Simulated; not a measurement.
# HfCo, a composed functional: a self-consistent calculation at fixed positions

Program: an electronic-structure code (development build), plane waves with its own PAW datasets. The cell is strained, with displaced atoms. It was generated, and needn't be a real material.

## Input

Lengths are in Å, energies in eV and positions fractional. Keys for the starting density, mixing and convergence are left out.

```yaml
crystal:
  lattice:
    - [3.256, 0.006298, 0.040763]
    - [0.006298, 3.029122, -0.040795]
    - [0.040763, -0.040795, 3.358938]
  atoms:
    - { symbol: Hf, position: [0.489951, 0.449822, 0.559182] }
    - { symbol: Co, position: [0.030802, 0.980981, 0.014157], spin: 3.0 }
kpoints:
  mp_grid: { grid: [6, 6, 5], shift: [0, 0, 0] }
magnetization:
  spin_polarized: true
scf:
  occupations: { method: fermi_dirac }
hamiltonian:
  pseudopotentials: { kind: paw }
  xc:
    exchange: pbe
    correlation: pbe
    exx: { coeff: 0.182, omega: 0.221 }
basis:
  ecutwfc: 420
```

## Result

- Free energy: -20846.8436 eV per cell, -10423.4218 eV per atom (its zero depends on the PAW datasets)
- Energy extrapolated to zero smearing: -20846.8328 eV per cell
- Valence electrons: 43
- k-points at the start of the run: 92
- Spin: collinear
- Total spin moment of the cell: about 1.0 μB

Electrons near each atom are the smooth valence density's integral over a sphere (radii in Å: Hf 1.40, Co 1.39). The spheres may overlap, only waves up to 11 Å⁻¹ are summed, and the values aren't ionic charges. The spin moments are the program's own, from other spheres that don't overlap.

| Atom | Electrons | Spin moment, μB |
|---|---|---|
| Hf 1 | 24.01 | -0.20 |
| Co 2 | 16.73 | 1.60 |

Long-wave Fourier components of the smooth valence density, as its integral over the cell times exp(-iG·r), in electrons:

| h k l | d, Å | Re | Im |
|---|---|---|---|
| 0 0 1 | 3.357 | -4.04 | 5.61 |
| 1 0 0 | 3.255 | -5.34 | -3.71 |
| 0 1 0 | 3.028 | -3.98 | -3.91 |
| 1 0 1 | 2.366 | 24.2 | -7.41 |
| 1 0 -1 | 2.309 | 23.4 | 4.79 |
| 0 1 -1 | 2.278 | 21.1 | 11.0 |
| 1 1 0 | 2.222 | 23.0 | 4.22 |
| 0 1 1 | 2.220 | 23.9 | -0.44 |
| 1 -1 0 | 2.212 | 22.9 | -6.56 |
| 1 -1 1 | 1.878 | -0.90 | 3.08 |
| 1 1 -1 | 1.855 | 0.73 | -7.42 |
| 1 1 1 | 1.851 | -2.33 | -1.51 |
| 1 -1 -1 | 1.818 | -2.25 | -3.21 |
| 0 0 2 | 1.679 | 15.0 | -7.89 |

This state isn't known to be the ground state.
